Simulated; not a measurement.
# Ba2Ni2F8, revPBE: a self-consistent calculation at fixed positions

Program: an electronic-structure code (development build), plane waves with its own PAW datasets. The cell is strained, with displaced atoms. It was generated, and needn't be a real material.

## Input

Lengths are in Å, energies in eV and positions fractional. Keys for the starting density, mixing and convergence are left out.

```yaml
crystal:
  lattice:
    - [4.157326, 0.033471, -0.058346]
    - [2.020349, -7.275334, -0.027382]
    - [0.081475, 0.001436, -5.781468]
  atoms:
    - { symbol: Ba, position: [0.138472, 0.713616, 0.242655] }
    - { symbol: Ba, position: [0.836275, 0.291049, 0.746593] }
    - { symbol: Ni, position: [0.424542, 0.169724, 0.278329] }
    - { symbol: Ni, position: [0.587855, 0.813781, 0.777279] }
    - { symbol: F, position: [0.323198, 0.390686, 0.479513] }
    - { symbol: F, position: [0.711024, 0.613697, 0.985548] }
    - { symbol: F, position: [0.345454, 0.329688, 0.011515] }
    - { symbol: F, position: [0.667186, 0.658254, 0.514763] }
    - { symbol: F, position: [0.529374, 0.960721, 0.085286] }
    - { symbol: F, position: [0.475607, 0.050277, 0.603434] }
    - { symbol: F, position: [0.925623, 0.168348, 0.294826] }
    - { symbol: F, position: [0.082438, 0.838978, 0.797738] }
kpoints:
  mp_grid: { grid: [5, 3, 3], shift: [0.0, 0.0, 0.0] }
magnetization:
  spin_polarized: false
scf:
  occupations: { method: fermi_dirac }
  lower_state_search: "off"
hamiltonian:
  pseudopotentials: { kind: paw }
  xc: revpbe
basis:
  ecutwfc: 420
```

## Result

- Free energy: -30087.8226 eV per cell, -2507.3185 eV per atom (its zero depends on the PAW datasets)
- Energy extrapolated to zero smearing: -30087.7131 eV per cell
- Valence electrons: 112
- k-points at the start of the run: 23
- Spin: not polarised

Electrons near each atom are the smooth valence density's integral over a sphere (radii in Å: Ba 1.40, Ni 1.38, F 0.96). The spheres may overlap, only waves up to 11 Å⁻¹ are summed, and the values aren't ionic charges.

| Atom | Electrons |
|---|---|
| Ba 1 | 7.35 |
| Ba 2 | 7.36 |
| Ni 3 | 17.83 |
| Ni 4 | 17.86 |
| F 5 | 6.72 |
| F 6 | 6.74 |
| F 7 | 6.74 |
| F 8 | 6.74 |
| F 9 | 6.72 |
| F 10 | 6.71 |
| F 11 | 6.70 |
| F 12 | 6.70 |

Long-wave Fourier components of the smooth valence density, as its integral over the cell times exp(-iG·r), in electrons:

| h k l | d, Å | Re | Im |
|---|---|---|---|
| 0 1 0 | 7.291 | 13.5 | 0.05 |
| 0 0 1 | 5.780 | 0.63 | 0.53 |
| 0 1 -1 | 4.530 | 27.1 | 9.31 |
| 0 1 1 | 4.529 | -25.5 | 7.82 |
| 1 0 0 | 4.014 | -32.1 | 2.13 |
| 1 1 0 | 3.980 | -29.3 | 0.74 |
| 0 2 0 | 3.646 | -25.5 | -2.51 |
| 1 0 1 | 3.340 | -15.2 | 2.63 |
| 1 1 1 | 3.320 | 16.2 | -2.16 |
| 1 0 -1 | 3.256 | 16.3 | 3.68 |
| 1 1 -1 | 3.237 | -18.6 | -2.54 |
| 1 -1 0 | 3.184 | 6.05 | -2.81 |
| 1 2 0 | 3.134 | 8.03 | -0.10 |
| 0 2 -1 | 3.084 | 27.7 | 11.7 |

This state isn't known to be the ground state.
